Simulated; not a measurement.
# NdN, r2SCAN: a self-consistent calculation at fixed positions

Program: an electronic-structure code (development build), plane waves with its own PAW datasets. The cell is a known structure type with other elements put in, then strained and with its atoms displaced. It was generated, and needn't be a real material.

## Input

Lengths are in Å, energies in eV and positions fractional. Keys for the starting density, mixing and convergence are left out.

```yaml
crystal:
  lattice:
    - [0.091316, 2.449771, 2.523484]
    - [2.52219, 0.017062, 2.597737]
    - [2.440689, 2.442523, 0.098564]
  atoms:
    - { symbol: Nd, position: [0.022959, 0.977597, 0.980719] }
    - { symbol: "N", position: [0.491634, 0.528653, 0.459812] }
kpoints:
  mp_grid: { grid: [6, 6, 6], shift: [0.5, 0.0, 0.5] }
magnetization:
  spin_polarized: false
scf:
  occupations: { method: gaussian, width: 0.0241 }
  lower_state_search: standard
hamiltonian:
  pseudopotentials: { kind: paw }
  xc: r2scan
basis:
  ecutwfc: 500
```

## Result

- Free energy: -7730.4053 eV per cell, -3865.2026 eV per atom (its zero depends on the PAW datasets)
- Energy extrapolated to zero smearing: -7730.4035 eV per cell
- Valence electrons: 19
- k-points at the start of the run: 108
- Spin: not polarised

Electrons near each atom are the smooth valence density's integral over a sphere (radii in Å: Nd 1.40, N 1.02). The spheres may overlap, only waves up to 11 Å⁻¹ are summed, and the values aren't ionic charges.

| Atom | Electrons |
|---|---|
| Nd 1 | 11.73 |
| N 2 | 4.89 |

Long-wave Fourier components of the smooth valence density, as its integral over the cell times exp(-iG·r), in electrons:

| h k l | d, Å | Re | Im |
|---|---|---|---|
| 1 1 1 | 2.919 | 2.85 | 0.31 |
| 0 1 0 | 2.893 | 2.80 | 1.49 |
| 1 0 0 | 2.780 | 2.55 | -1.03 |
| 0 0 1 | 2.769 | 2.66 | -0.11 |
| 1 1 0 | 2.507 | 7.92 | -0.40 |
| 1 0 1 | 2.438 | 7.46 | 0.77 |
| 0 1 1 | 2.431 | 7.40 | 1.41 |
| 1 2 1 | 1.810 | 3.87 | 0.49 |
| 2 1 1 | 1.756 | 3.56 | 0.22 |
| 0 1 -1 | 1.739 | 3.35 | -0.60 |
| 1 1 2 | 1.724 | 3.21 | 0.99 |
| 1 -1 0 | 1.718 | 3.23 | -0.18 |
| 1 0 -1 | 1.687 | 3.06 | -0.73 |
| 2 2 1 | 1.538 | 0.03 | 0.13 |

This state isn't known to be the ground state.
